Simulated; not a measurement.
# LaPb3, RPBE: a self-consistent calculation at fixed positions

Program: an electronic-structure code (development build), plane waves with its own PAW datasets. The cell is a known structure type with other elements put in, at an estimated volume. It was generated, and needn't be a real material.

## Input

Lengths are in Å, energies in eV and positions fractional. Keys for the starting density, mixing and convergence are left out.

```yaml
crystal:
  lattice:
    - [4.906798, 0.0, 0.0]
    - [0.0, 4.906798, 0.0]
    - [0.0, 0.0, 4.906798]
  atoms:
    - { symbol: La, position: [0.0, 0.0, 0.0] }
    - { symbol: Pb, position: [0.0, 0.5, 0.5] }
    - { symbol: Pb, position: [0.5, 0.0, 0.5] }
    - { symbol: Pb, position: [0.5, 0.5, 0.0] }
kpoints:
  mp_grid: { grid: [4, 4, 4], shift: [0.0, 0.0, 0.0] }
magnetization:
  spin_polarized: false
scf:
  occupations: { method: fermi_dirac, width: 0.0591 }
  lower_state_search: "off"
hamiltonian:
  pseudopotentials: { kind: paw }
  xc: rpbe
basis:
  ecutwfc: 420
```

## Result

- Free energy: -42026.2189 eV per cell, -10506.5547 eV per atom (its zero depends on the PAW datasets)
- Energy extrapolated to zero smearing: -42026.1957 eV per cell
- Valence electrons: 53
- k-points at the start of the run: 10
- Spin: not polarised

Electrons near each atom are the smooth valence density's integral over a sphere (radii in Å: La 1.40, Pb 1.40). The spheres may overlap, only waves up to 11 Å⁻¹ are summed, and the values aren't ionic charges.

| Atom | Electrons |
|---|---|
| La 1 | 8.23 |
| Pb 2 | 12.06 |
| Pb 3 | 12.06 |
| Pb 4 | 12.06 |

Long-wave Fourier components of the smooth valence density, as its integral over the cell times exp(-iG·r), in electrons:

| h k l | d, Å | Re | Im |
|---|---|---|---|
| 0 0 1 | 4.907 | -3.58 | 0.00 |
| 0 1 0 | 4.907 | -3.58 | 0.00 |
| 1 0 0 | 4.907 | -3.58 | 0.00 |
| 0 1 1 | 3.470 | -3.69 | 0.00 |
| 0 1 -1 | 3.470 | -3.69 | 0.00 |
| 1 0 1 | 3.470 | -3.69 | 0.00 |
| 1 0 -1 | 3.470 | -3.69 | 0.00 |
| 1 1 0 | 3.470 | -3.69 | 0.00 |
| 1 -1 0 | 3.470 | -3.69 | 0.00 |
| 1 1 1 | 2.833 | 24.6 | 0.00 |
| 1 1 -1 | 2.833 | 24.6 | 0.00 |
| 1 -1 1 | 2.833 | 24.6 | 0.00 |
| 1 -1 -1 | 2.833 | 24.6 | 0.00 |
| 0 0 2 | 2.453 | 20.2 | 0.00 |

This state isn't known to be the ground state.
